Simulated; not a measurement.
# S7P2Hg2, r2SCAN: a self-consistent calculation at fixed positions

Program: an electronic-structure code (development build), plane waves with its own PAW datasets. The cell matches entry 1537460 of the Crystallography Open Database, at 0.985 times its volume per atom.

## Input

Lengths are in Å, energies in eV and positions fractional. Keys for the starting density, mixing and convergence are left out.

```yaml
crystal:
  lattice:
    - [0.0, 5.797231, 0.0]
    - [5.41569, -2.898616, 0.0]
    - [1.933959, 0.0, -7.85591]
  atoms:
    - { symbol: S, position: [0.7886, 0.0526, 0.7638] }
    - { symbol: S, position: [0.736, 0.9474, 0.2362] }
    - { symbol: S, position: [0.6253, 0.5186, 0.6437] }
    - { symbol: S, position: [0.1067, 0.4814, 0.3563] }
    - { symbol: P, position: [0.9208, 0.8262, 0.7056] }
    - { symbol: P, position: [0.0946, 0.1738, 0.2944] }
    - { symbol: Hg, position: [0.2092, 0.4184, 0.8025] }
    - { symbol: Hg, position: [0.7908, 0.5816, 0.1975] }
    - { symbol: S, position: [0.1217, 0.7466, 0.8926] }
    - { symbol: S, position: [0.3751, 0.2534, 0.1074] }
    - { symbol: S, position: [0.2188, 0.0, 0.5] }
kpoints:
  mp_grid: { grid: [4, 4, 3], shift: [0.0, 0.0, 0.0] }
magnetization:
  spin_polarized: false
scf:
  occupations: { method: fermi_dirac, width: 0.0344 }
  lower_state_search: "off"
hamiltonian:
  pseudopotentials: { kind: paw }
  xc: r2scan
total_charge: 1
basis:
  ecutwfc: 500
```

## Result

- Free energy: -35523.0750 eV per cell, -3229.3705 eV per atom (its zero depends on the PAW datasets)
- Energy extrapolated to zero smearing: -35523.0618 eV per cell
- Valence electrons: 91
- k-points at the start of the run: 17
- Spin: not polarised

Electrons near each atom are the smooth valence density's integral over a sphere (radii in Å: S 1.32, P 1.39, Hg 1.40). The spheres may overlap, only waves up to 11 Å⁻¹ are summed, and the values aren't ionic charges.

| Atom | Electrons |
|---|---|
| S 1 | 5.38 |
| S 2 | 5.38 |
| S 3 | 5.39 |
| S 4 | 5.39 |
| P 5 | 5.62 |
| P 6 | 5.62 |
| Hg 7 | 18.55 |
| Hg 8 | 18.55 |
| S 9 | 5.41 |
| S 10 | 5.41 |
| S 11 | 5.50 |

Long-wave Fourier components of the smooth valence density, as its integral over the cell times exp(-iG·r), in electrons:

| h k l | d, Å | Re | Im |
|---|---|---|---|
| 0 0 1 | 7.856 | 6.96 | 0.00 |
| 0 1 0 | 5.259 | -22.2 | 0.00 |
| 1 0 0 | 5.077 | 16.0 | -1.61 |
| 1 -1 0 | 5.077 | 16.0 | -1.61 |
| 0 1 1 | 4.951 | -2.13 | 0.00 |
| 1 0 1 | 4.508 | 22.2 | 0.36 |
| 1 -1 -1 | 4.508 | 22.2 | 0.36 |
| 1 0 -1 | 4.056 | -20.7 | -0.30 |
| 1 -1 1 | 4.056 | -20.7 | -0.30 |
| 0 1 -1 | 3.955 | -14.2 | 0.00 |
| 0 0 2 | 3.928 | -31.5 | 0.00 |
| 0 1 2 | 3.584 | 21.5 | 0.00 |
| 1 0 2 | 3.296 | 12.6 | -0.86 |
| 1 -1 -2 | 3.296 | 12.6 | -0.86 |

This state isn't known to be the ground state.
